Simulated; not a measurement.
# Cr2H4Cl2F2, r2SCAN: a self-consistent calculation at fixed positions

Program: an electronic-structure code (development build), plane waves with its own PAW datasets. The cell is a known structure type with other elements put in, at an estimated volume. It was generated, and needn't be a real material.

## Input

Lengths are in Å, energies in eV and positions fractional. Keys for the starting density, mixing and convergence are left out.

```yaml
crystal:
  lattice:
    - [7.06226258, 0.0, 0.0]
    - [0.0, 4.32829119, 0.0]
    - [-1.63681372, 0.0, 4.97694551]
  atoms:
    - { symbol: Cr, position: [0.1916, 0.8602, 0.3506] }
    - { symbol: Cr, position: [0.8084, 0.3602, 0.6494] }
    - { symbol: H, position: [0.15, 0.6089, 0.292] }
    - { symbol: H, position: [0.85, 0.1089, 0.708] }
    - { symbol: H, position: [0.265, 0.894, 0.572] }
    - { symbol: H, position: [0.735, 0.394, 0.428] }
    - { symbol: Cl, position: [0.3661, 0.9939, 0.1699] }
    - { symbol: Cl, position: [0.6339, 0.4939, 0.8301] }
    - { symbol: F, position: [0.014, 0.0425, 0.2628] }
    - { symbol: F, position: [0.986, 0.5425, 0.7372] }
kpoints:
  mp_grid: { grid: [3, 4, 4], shift: [0.5, 0.5, 0.5] }
magnetization:
  spin_polarized: false
scf:
  occupations: { method: fermi_dirac, width: 0.0104 }
  lower_state_search: "off"
hamiltonian:
  pseudopotentials: { kind: paw }
  xc: r2scan
basis:
  ecutwfc: 500
```

## Result

- Free energy: -10597.5872 eV per cell, -1059.7587 eV per atom (its zero depends on the PAW datasets)
- Energy extrapolated to zero smearing: -10597.5857 eV per cell
- Valence electrons: 60
- k-points at the start of the run: 12
- Spin: not polarised

Electrons near each atom are the smooth valence density's integral over a sphere (radii in Å: Cr 1.40, H 0.66, Cl 1.28, F 0.96). The spheres may overlap, only waves up to 11 Å⁻¹ are summed, and the values aren't ionic charges.

| Atom | Electrons |
|---|---|
| Cr 1 | 17.45 |
| Cr 2 | 17.45 |
| H 3 | 1.18 |
| H 4 | 1.18 |
| H 5 | 1.23 |
| H 6 | 1.23 |
| Cl 7 | 6.54 |
| Cl 8 | 6.54 |
| F 9 | 7.12 |
| F 10 | 7.12 |

Long-wave Fourier components of the smooth valence density, as its integral over the cell times exp(-iG·r), in electrons:

| h k l | d, Å | Re | Im |
|---|---|---|---|
| 1 0 0 | 6.709 | 15.1 | 0.00 |
| 0 0 1 | 4.977 | -11.8 | 0.00 |
| 1 0 -1 | 4.774 | 16.7 | 0.00 |
| 1 1 0 | 3.637 | 16.9 | -20.1 |
| 1 -1 0 | 3.637 | -16.9 | -20.1 |
| 1 0 1 | 3.507 | -30.5 | 0.00 |
| 2 0 0 | 3.354 | -7.02 | 0.00 |
| 2 0 -1 | 3.300 | 16.4 | 0.00 |
| 0 1 1 | 3.266 | 10.1 | -26.1 |
| 0 1 -1 | 3.266 | -10.1 | 26.1 |
| 1 1 -1 | 3.207 | -11.0 | 14.2 |
| 1 -1 -1 | 3.207 | 11.0 | 14.2 |
| 1 1 1 | 2.725 | -6.69 | -4.08 |
| 1 -1 1 | 2.725 | 6.69 | -4.08 |

This state isn't known to be the ground state.
